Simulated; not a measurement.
# Zn2Co4F8, r2SCAN: a self-consistent calculation at fixed positions

Program: an electronic-structure code (development build), plane waves with its own PAW datasets. The cell is a known structure type with other elements put in, at an estimated volume. It was generated, and needn't be a real material.

## Input

Lengths are in Å, energies in eV and positions fractional. Keys for the starting density, mixing and convergence are left out.

```yaml
crystal:
  lattice:
    - [0.0, 4.2716121, 4.2716121]
    - [4.2716121, 0.0, 4.2716121]
    - [4.2716121, 4.2716121, 0.0]
  atoms:
    - { symbol: Zn, position: [0.0, 0.0, 0.0] }
    - { symbol: Zn, position: [0.25, 0.25, 0.25] }
    - { symbol: Co, position: [0.625, 0.625, 0.625] }
    - { symbol: Co, position: [0.125, 0.625, 0.625] }
    - { symbol: Co, position: [0.625, 0.625, 0.125] }
    - { symbol: Co, position: [0.625, 0.125, 0.625] }
    - { symbol: F, position: [0.375, 0.375, 0.375] }
    - { symbol: F, position: [0.375, 0.875, 0.875] }
    - { symbol: F, position: [0.375, 0.375, 0.875] }
    - { symbol: F, position: [0.875, 0.375, 0.875] }
    - { symbol: F, position: [0.875, 0.375, 0.375] }
    - { symbol: F, position: [0.875, 0.875, 0.875] }
    - { symbol: F, position: [0.375, 0.875, 0.375] }
    - { symbol: F, position: [0.875, 0.875, 0.375] }
kpoints:
  mp_grid: { grid: [4, 4, 4], shift: [0.0, 0.0, 0.0] }
magnetization:
  spin_polarized: false
scf:
  occupations: { method: fermi_dirac }
  lower_state_search: "off"
hamiltonian:
  pseudopotentials: { kind: paw }
  xc: r2scan
basis:
  ecutwfc: 500
```

## Result

- Free energy: -33645.8204 eV per cell, -2403.2729 eV per atom (its zero depends on the PAW datasets)
- Energy extrapolated to zero smearing: -33645.3878 eV per cell
- Valence electrons: 148
- k-points at the start of the run: 8
- Spin: not polarised

Electrons near each atom are the smooth valence density's integral over a sphere (radii in Å: Zn 1.40, Co 1.39, F 0.96). The spheres may overlap, only waves up to 11 Å⁻¹ are summed, and the values aren't ionic charges.

| Atom | Electrons |
|---|---|
| Zn 1 | 12.36 |
| Zn 2 | 12.36 |
| Co 3 | 16.35 |
| Co 4 | 16.35 |
| Co 5 | 16.35 |
| Co 6 | 16.35 |
| F 7 | 6.76 |
| F 8 | 6.76 |
| F 9 | 6.76 |
| F 10 | 6.76 |
| F 11 | 6.76 |
| F 12 | 6.76 |
| F 13 | 6.76 |
| F 14 | 6.76 |

Long-wave Fourier components of the smooth valence density, as its integral over the cell times exp(-iG·r), in electrons:

| h k l | d, Å | Re | Im |
|---|---|---|---|
| 0 0 1 | 4.932 | -11.0 | 11.0 |
| 0 1 0 | 4.932 | -11.0 | 11.0 |
| 1 0 0 | 4.932 | -11.0 | 11.0 |
| 1 1 1 | 4.932 | -11.0 | -11.0 |
| 1 2 1 | 3.021 | 16.8 | 0.00 |
| 2 1 1 | 3.021 | 16.8 | 0.00 |
| 0 1 -1 | 3.021 | 16.8 | 0.00 |
| 1 0 -1 | 3.021 | 16.8 | 0.00 |
| 1 1 2 | 3.021 | 16.8 | 0.00 |
| 1 -1 0 | 3.021 | 16.8 | 0.00 |
| 0 1 2 | 2.576 | 24.2 | 24.2 |
| 0 2 1 | 2.576 | 24.2 | 24.2 |
| 1 0 2 | 2.576 | 24.2 | 24.2 |
| 1 1 -1 | 2.576 | 24.2 | -24.2 |

This state isn't known to be the ground state.
